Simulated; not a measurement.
# Pt4Tl8, r2SCAN: a self-consistent calculation at fixed positions

Program: an electronic-structure code (development build), plane waves with its own PAW datasets. The cell is disordered. It was generated, and needn't be a real material.

## Input

Lengths are in Å, energies in eV and positions fractional. Keys for the starting density, mixing and convergence are left out.

```yaml
crystal:
  lattice:
    - [5.910122, -1.42974, -0.999615]
    - [-0.393447, 7.34299, -0.690565]
    - [0.316033, -2.074208, 6.793784]
  atoms:
    - { symbol: Pt, position: [0.674039, 0.362291, 0.171003] }
    - { symbol: Pt, position: [0.849647, 0.078637, 0.252812] }
    - { symbol: Pt, position: [0.635011, 0.65318, 0.015999] }
    - { symbol: Pt, position: [0.996262, 0.889159, 0.492496] }
    - { symbol: Tl, position: [0.467416, 0.820956, 0.397573] }
    - { symbol: Tl, position: [0.646386, 0.589899, 0.592877] }
    - { symbol: Tl, position: [0.335419, 0.160997, 0.354667] }
    - { symbol: Tl, position: [0.365834, 0.22533, 0.791557] }
    - { symbol: Tl, position: [0.092683, 0.517699, 0.46472] }
    - { symbol: Tl, position: [0.736751, 0.037085, 0.815726] }
    - { symbol: Tl, position: [0.117615, 0.902685, 0.920838] }
    - { symbol: Tl, position: [0.081609, 0.565838, 0.055683] }
kpoints:
  mp_grid: { grid: [3, 3, 3], shift: [0.0, 0.0, 0.0] }
magnetization:
  spin_polarized: false
scf:
  occupations: { method: fermi_dirac }
  lower_state_search: "off"
hamiltonian:
  pseudopotentials: { kind: paw }
  xc: r2scan
basis:
  ecutwfc: 500
```

## Result

- Free energy: -141813.3415 eV per cell, -11817.7785 eV per atom (its zero depends on the PAW datasets)
- Energy extrapolated to zero smearing: -141813.2631 eV per cell
- Valence electrons: 176
- k-points at the start of the run: 14
- Spin: not polarised

Electrons near each atom are the smooth valence density's integral over a sphere (radii in Å: Pt 1.40, Tl 1.40). The spheres may overlap, only waves up to 11 Å⁻¹ are summed, and the values aren't ionic charges.

| Atom | Electrons |
|---|---|
| Pt 1 | 16.95 |
| Pt 2 | 16.87 |
| Pt 3 | 16.86 |
| Pt 4 | 16.92 |
| Tl 5 | 11.41 |
| Tl 6 | 11.40 |
| Tl 7 | 11.38 |
| Tl 8 | 11.36 |
| Tl 9 | 11.37 |
| Tl 10 | 11.37 |
| Tl 11 | 11.37 |
| Tl 12 | 11.32 |

Long-wave Fourier components of the smooth valence density, as its integral over the cell times exp(-iG·r), in electrons:

| h k l | d, Å | Re | Im |
|---|---|---|---|
| 0 1 0 | 6.497 | 8.59 | 8.75 |
| 0 0 1 | 6.483 | -0.92 | -22.0 |
| 0 1 -1 | 5.968 | -2.70 | -9.49 |
| 1 0 0 | 5.858 | 2.98 | 20.2 |
| 1 -1 0 | 5.221 | 17.5 | -13.8 |
| 1 0 -1 | 4.753 | -18.2 | 18.0 |
| 1 -1 1 | 4.484 | 2.90 | 11.1 |
| 1 0 1 | 4.029 | 2.82 | 8.90 |
| 1 1 -1 | 3.932 | 13.6 | 9.27 |
| 0 1 1 | 3.866 | -19.0 | -1.00 |
| 1 1 0 | 3.808 | 12.4 | 5.90 |
| 1 -1 -1 | 3.747 | -8.98 | -16.9 |
| 0 2 -1 | 3.541 | -4.94 | -11.5 |
| 0 1 -2 | 3.534 | -22.8 | 12.2 |

This state isn't known to be the ground state.
